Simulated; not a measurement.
# Sb2Zn2Cl2S4, PBEsol: a self-consistent calculation at fixed positions

Program: an electronic-structure code (development build), plane waves with its own PAW datasets. The cell is a known structure type with other elements put in, at an estimated volume. It was generated, and needn't be a real material.

## Input

Lengths are in Å, energies in eV and positions fractional. Keys for the starting density, mixing and convergence are left out.

```yaml
crystal:
  lattice:
    - [0.0, 3.775449, 0.0]
    - [6.213019, -1.887724, 0.0]
    - [0.179744, 0.0, -9.276971]
  atoms:
    - { symbol: Sb, position: [0.28673, 0.57346, 0.31185] }
    - { symbol: Sb, position: [0.71327, 0.42654, 0.68815] }
    - { symbol: Zn, position: [0.0, 0.0, 0.0] }
    - { symbol: Zn, position: [0.0, 0.0, 0.5] }
    - { symbol: Cl, position: [0.36487, 0.72974, 0.92411] }
    - { symbol: Cl, position: [0.63513, 0.27026, 0.07589] }
    - { symbol: S, position: [0.35424, 0.70848, 0.54971] }
    - { symbol: S, position: [0.64576, 0.29152, 0.45029] }
    - { symbol: S, position: [0.91539, 0.83078, 0.25877] }
    - { symbol: S, position: [0.08461, 0.16922, 0.74123] }
kpoints:
  mp_grid: { grid: [5, 3, 2], shift: [0.5, 0.0, 0.0] }
magnetization:
  spin_polarized: false
scf:
  occupations: { method: fermi_dirac }
  lower_state_search: "off"
hamiltonian:
  pseudopotentials: { kind: paw }
  xc: pbesol
basis:
  ecutwfc: 420
```

## Result

- Free energy: -25044.5287 eV per cell, -2504.4529 eV per atom (its zero depends on the PAW datasets)
- Energy extrapolated to zero smearing: -25044.5287 eV per cell
- Valence electrons: 92
- k-points at the start of the run: 16
- Spin: not polarised

Electrons near each atom are the smooth valence density's integral over a sphere (radii in Å: Sb 1.40, Zn 1.40, Cl 1.28, S 1.32). The spheres may overlap, only waves up to 11 Å⁻¹ are summed, and the values aren't ionic charges.

| Atom | Electrons |
|---|---|
| Sb 1 | 13.11 |
| Sb 2 | 13.11 |
| Zn 3 | 10.89 |
| Zn 4 | 11.10 |
| Cl 5 | 6.13 |
| Cl 6 | 6.13 |
| S 7 | 5.38 |
| S 8 | 5.38 |
| S 9 | 5.36 |
| S 10 | 5.36 |

Long-wave Fourier components of the smooth valence density, as its integral over the cell times exp(-iG·r), in electrons:

| h k l | d, Å | Re | Im |
|---|---|---|---|
| 0 0 1 | 9.277 | -9.98 | 0.00 |
| 0 1 0 | 6.212 | -0.71 | 0.00 |
| 0 1 1 | 5.208 | 18.9 | 0.00 |
| 0 1 -1 | 5.116 | -1.14 | 0.00 |
| 0 0 2 | 4.638 | 8.25 | 0.00 |
| 0 1 2 | 3.752 | 15.7 | 0.00 |
| 0 1 -2 | 3.683 | 36.3 | 0.00 |
| 1 0 0 | 3.612 | 9.64 | 0.00 |
| 1 -1 0 | 3.612 | 9.64 | 0.00 |
| 1 0 1 | 3.373 | -9.73 | 0.00 |
| 1 -1 -1 | 3.373 | -9.72 | 0.00 |
| 1 0 -1 | 3.360 | 10.0 | 0.00 |
| 1 -1 1 | 3.360 | 10.0 | 0.00 |
| 0 2 0 | 3.106 | 13.2 | 0.00 |

This state isn't known to be the ground state.
